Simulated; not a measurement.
# BrBLa2, r2SCAN: a self-consistent calculation at fixed positions

Program: an electronic-structure code (development build), plane waves with its own PAW datasets. The cell is a known structure type with other elements put in, at an estimated volume. It was generated, and needn't be a real material.

## Input

Lengths are in Å, energies in eV and positions fractional. Keys for the starting density, mixing and convergence are left out.

```yaml
crystal:
  lattice:
    - [1.972783, 3.416954, 0.0]
    - [-1.972783, 3.416954, 0.0]
    - [0.0, -2.277969, 7.356303]
  atoms:
    - { symbol: Br, position: [0.0, 0.0001, 0.0001] }
    - { symbol: B, position: [0.5, 0.5, 0.5] }
    - { symbol: La, position: [0.2322, 0.2322, 0.6966] }
    - { symbol: La, position: [0.7678, 0.7678, 0.3034] }
kpoints:
  mp_grid: { grid: [5, 5, 3], shift: [0.0, 0.0, 0.0] }
magnetization:
  spin_polarized: false
scf:
  occupations: { method: fermi_dirac }
  lower_state_search: "off"
hamiltonian:
  pseudopotentials: { kind: paw }
  xc: r2scan
basis:
  ecutwfc: 500
```

## Result

- Free energy: -15482.1602 eV per cell, -3870.5400 eV per atom (its zero depends on the PAW datasets)
- Energy extrapolated to zero smearing: -15482.1066 eV per cell
- Valence electrons: 32
- k-points at the start of the run: 38
- Spin: not polarised

Electrons near each atom are the smooth valence density's integral over a sphere (radii in Å: Br 1.40, B 1.15, La 1.40). The spheres may overlap, only waves up to 11 Å⁻¹ are summed, and the values aren't ionic charges.

| Atom | Electrons |
|---|---|
| Br 1 | 6.21 |
| B 2 | 2.71 |
| La 3 | 8.30 |
| La 4 | 8.30 |

Long-wave Fourier components of the smooth valence density, as its integral over the cell times exp(-iG·r), in electrons:

| h k l | d, Å | Re | Im |
|---|---|---|---|
| 0 0 1 | 7.356 | -2.87 | 0.00 |
| 0 0 2 | 3.678 | -2.48 | -0.01 |
| 0 1 0 | 3.377 | 2.76 | 0.00 |
| 1 1 -1 | 3.377 | 2.76 | 0.00 |
| 1 0 0 | 3.377 | 2.76 | 0.00 |
| 0 1 -1 | 3.264 | -3.94 | 0.00 |
| 1 0 -1 | 3.264 | -3.94 | 0.00 |
| 1 1 0 | 3.264 | -3.94 | 0.00 |
| 0 1 1 | 2.905 | 11.0 | 0.00 |
| 1 1 -2 | 2.905 | 11.0 | 0.00 |
| 1 0 1 | 2.905 | 11.0 | 0.00 |
| 0 1 -2 | 2.702 | 4.57 | 0.00 |
| 1 0 -2 | 2.702 | 4.57 | 0.00 |
| 1 1 1 | 2.702 | 4.57 | 0.00 |

This state isn't known to be the ground state.
